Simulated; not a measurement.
# In5RhYb, PBE: a self-consistent calculation at fixed positions

Program: an electronic-structure code (development build), plane waves with its own PAW datasets. The cell is a known structure type with other elements put in, then strained and with its atoms displaced. It was generated, and needn't be a real material.

## Input

Lengths are in Å, energies in eV and positions fractional. Keys for the starting density, mixing and convergence are left out.

```yaml
crystal:
  lattice:
    - [4.481855, 0.00585, -2.7e-05]
    - [0.00585, 4.488492, 0.000249]
    - [-4.3e-05, 0.000399, 7.198545]
  atoms:
    - { symbol: In, position: [0.462021, 0.503836, 0.013971] }
    - { symbol: Rh, position: [0.020131, 0.998815, 0.511629] }
    - { symbol: In, position: [0.443778, 0.981793, 0.319851] }
    - { symbol: In, position: [0.976485, 0.486611, 0.292936] }
    - { symbol: In, position: [0.414972, 0.037564, 0.691668] }
    - { symbol: In, position: [0.990463, 0.48994, 0.693034] }
    - { symbol: Yb, position: [0.048681, 0.027085, 0.016081] }
kpoints:
  mp_grid: { grid: [4, 4, 3], shift: [0.0, 0.5, 0.5] }
magnetization:
  spin_polarized: true
scf:
  occupations: { method: cold, width: 0.0344 }
hamiltonian:
  pseudopotentials: { kind: paw }
  xc: pbe
basis:
  ecutwfc: 420
```

## Result

- Free energy: -48185.9361 eV per cell, -6883.7052 eV per atom (its zero depends on the PAW datasets)
- Energy extrapolated to zero smearing: -48185.9361 eV per cell
- Valence electrons: 106
- k-points at the start of the run: 24
- Spin: collinear, with every site's spin moment under 0.01 μB

Electrons near each atom are the smooth valence density's integral over a sphere (radii in Å: In 1.40, Rh 1.40, Yb 1.40). The spheres may overlap, only waves up to 11 Å⁻¹ are summed, and the values aren't ionic charges.

| Atom | Electrons |
|---|---|
| In 1 | 11.61 |
| Rh 2 | 16.88 |
| In 3 | 11.81 |
| In 4 | 11.67 |
| In 5 | 11.97 |
| In 6 | 11.69 |
| Yb 7 | 22.27 |

Long-wave Fourier components of the smooth valence density, as its integral over the cell times exp(-iG·r), in electrons:

| h k l | d, Å | Re | Im |
|---|---|---|---|
| 0 0 1 | 7.199 | 1.79 | -2.11 |
| 0 1 0 | 4.489 | 23.1 | -5.67 |
| 1 0 0 | 4.482 | 24.8 | -16.5 |
| 0 1 1 | 3.809 | -2.56 | -2.12 |
| 0 1 -1 | 3.809 | -7.33 | -2.50 |
| 1 0 -1 | 3.805 | -4.55 | -3.83 |
| 1 0 1 | 3.805 | -1.35 | -3.53 |
| 0 0 2 | 3.599 | 12.5 | -7.35 |
| 1 1 0 | 3.176 | 3.69 | -16.2 |
| 1 -1 0 | 3.167 | 6.34 | -9.66 |
| 1 1 1 | 2.905 | 18.4 | -3.43 |
| 1 1 -1 | 2.905 | 23.0 | 0.29 |
| 1 -1 -1 | 2.899 | 19.2 | 3.57 |
| 1 -1 1 | 2.899 | 24.7 | 4.10 |

This state isn't known to be the ground state.
